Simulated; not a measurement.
# Te2Ti2, HSE06: a self-consistent calculation at fixed positions

Program: an electronic-structure code (development build), plane waves with its own PAW datasets. The cell is strained, with displaced atoms. It was generated, and needn't be a real material.

## Input

Lengths are in Å, energies in eV and positions fractional. Keys for the starting density, mixing and convergence are left out.

```yaml
crystal:
  lattice:
    - [3.92626, -0.067357, -0.056397]
    - [-2.021463, 3.379479, 0.053838]
    - [-0.092413, 0.048513, 6.298593]
  atoms:
    - { symbol: Te, position: [0.151699, 0.114122, 0.060125] }
    - { symbol: Te, position: [0.880088, 0.908615, 0.453296] }
    - { symbol: Ti, position: [0.301155, 0.684461, 0.220444] }
    - { symbol: Ti, position: [0.73262, 0.338632, 0.719744] }
kpoints:
  mp_grid: { grid: [3, 3, 2], shift: [0, 0, 0] }
magnetization:
  spin_polarized: false
scf:
  occupations: { method: fermi_dirac }
hamiltonian:
  pseudopotentials: { kind: paw }
  xc: hse06
basis:
  ecutwfc: 420
```

## Result

The hybrid ran on the mesh above. Its free energy and density were then corrected to a 5×5×3 mesh, by adding the change that a PBE run showed between the two meshes.

- Free energy: -18963.0251 eV per cell, -4740.7563 eV per atom (its zero depends on the PAW datasets)
- Valence electrons: 56
- k-points at the start of the run: 10
- Spin: not polarised

Electrons near each atom are the smooth valence density's integral over a sphere (radii in Å: Te 1.40, Ti 1.40). The spheres may overlap, only waves up to 11 Å⁻¹ are summed, and the values aren't ionic charges.

| Atom | Electrons |
|---|---|
| Te 1 | 14.74 |
| Te 2 | 14.59 |
| Ti 3 | 11.79 |
| Ti 4 | 10.70 |

Long-wave Fourier components of the smooth valence density, as its integral over the cell times exp(-iG·r), in electrons:

| h k l | d, Å | Re | Im |
|---|---|---|---|
| 0 0 1 | 6.296 | -0.40 | -9.20 |
| 1 -1 0 | 3.436 | 8.19 | -0.06 |
| 0 1 0 | 3.344 | 9.00 | -0.47 |
| 1 0 0 | 3.334 | 9.99 | -1.14 |
| 0 0 2 | 3.148 | 1.22 | -6.91 |
| 1 -1 -1 | 3.058 | -9.28 | 4.45 |
| 1 -1 1 | 2.975 | 8.47 | -8.12 |
| 0 1 1 | 2.971 | 11.0 | -13.9 |
| 1 0 -1 | 2.968 | 13.0 | -13.5 |
| 0 1 -1 | 2.936 | -12.3 | -2.45 |
| 1 0 1 | 2.926 | -16.4 | -18.1 |
| 1 -1 -2 | 2.360 | 21.3 | -2.90 |
| 0 1 2 | 2.309 | 8.50 | 1.06 |
| 1 0 -2 | 2.309 | 16.5 | -0.95 |

This state isn't known to be the ground state.
